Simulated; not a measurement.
# Sb2Te2Ga2, ωPBEh: a self-consistent calculation at fixed positions

Program: an electronic-structure code (development build), plane waves with its own PAW datasets. The cell is a known structure type with other elements put in, at an estimated volume. It was generated, and needn't be a real material.

## Input

Lengths are in Å, energies in eV and positions fractional. Keys for the starting density, mixing and convergence are left out.

```yaml
crystal:
  lattice:
    - [4.162343, 0.0, 0.0]
    - [0.0, 4.162343, 0.0]
    - [0.0, 0.0, 8.754206]
  atoms:
    - { symbol: Sb, position: [0.0, 0.0, 0.0] }
    - { symbol: Sb, position: [0.5, 0.5, 0.0] }
    - { symbol: Te, position: [0.5, 0.0, 0.64] }
    - { symbol: Te, position: [0.0, 0.5, 0.36] }
    - { symbol: Ga, position: [0.5, 0.0, 0.25] }
    - { symbol: Ga, position: [0.0, 0.5, 0.75] }
kpoints:
  mp_grid: { grid: [3, 3, 1], shift: [0, 0, 0] }
magnetization:
  spin_polarized: false
scf:
  occupations: { method: fermi_dirac }
hamiltonian:
  pseudopotentials: { kind: paw }
  xc: wpbeh
basis:
  ecutwfc: 420
```

## Result

The hybrid ran on the mesh above. Its free energy and density were then corrected to a 4×4×2 mesh, by adding the change that a PBE run showed between the two meshes.

- Free energy: -34497.9816 eV per cell, -5749.6636 eV per atom (its zero depends on the PAW datasets)
- Valence electrons: 88
- k-points at the start of the run: 3
- Spin: not polarised

Electrons near each atom are the smooth valence density's integral over a sphere (radii in Å: Sb 1.40, Te 1.40, Ga 1.40). The spheres may overlap, only waves up to 11 Å⁻¹ are summed, and the values aren't ionic charges.

| Atom | Electrons |
|---|---|
| Sb 1 | 13.09 |
| Sb 2 | 13.09 |
| Te 3 | 13.98 |
| Te 4 | 13.98 |
| Ga 5 | 11.75 |
| Ga 6 | 11.75 |

Long-wave Fourier components of the smooth valence density, as its integral over the cell times exp(-iG·r), in electrons:

| h k l | d, Å | Re | Im |
|---|---|---|---|
| 0 0 1 | 8.754 | 8.76 | 0.00 |
| 0 0 2 | 4.377 | -3.30 | 0.00 |
| 0 1 1 | 3.759 | 0.00 | -3.02 |
| 0 1 -1 | 3.759 | 0.00 | 3.02 |
| 1 0 1 | 3.759 | 0.00 | 3.02 |
| 1 0 -1 | 3.759 | 0.00 | -3.02 |
| 0 1 2 | 3.016 | 0.00 | -18.5 |
| 0 1 -2 | 3.016 | 0.00 | 18.5 |
| 1 0 2 | 3.016 | 0.00 | 18.5 |
| 1 0 -2 | 3.016 | 0.00 | -18.5 |
| 1 1 0 | 2.943 | -18.8 | 0.00 |
| 1 -1 0 | 2.943 | -18.8 | 0.00 |
| 0 0 3 | 2.918 | 33.2 | 0.00 |
| 1 1 1 | 2.790 | 27.6 | 0.00 |

This state isn't known to be the ground state.
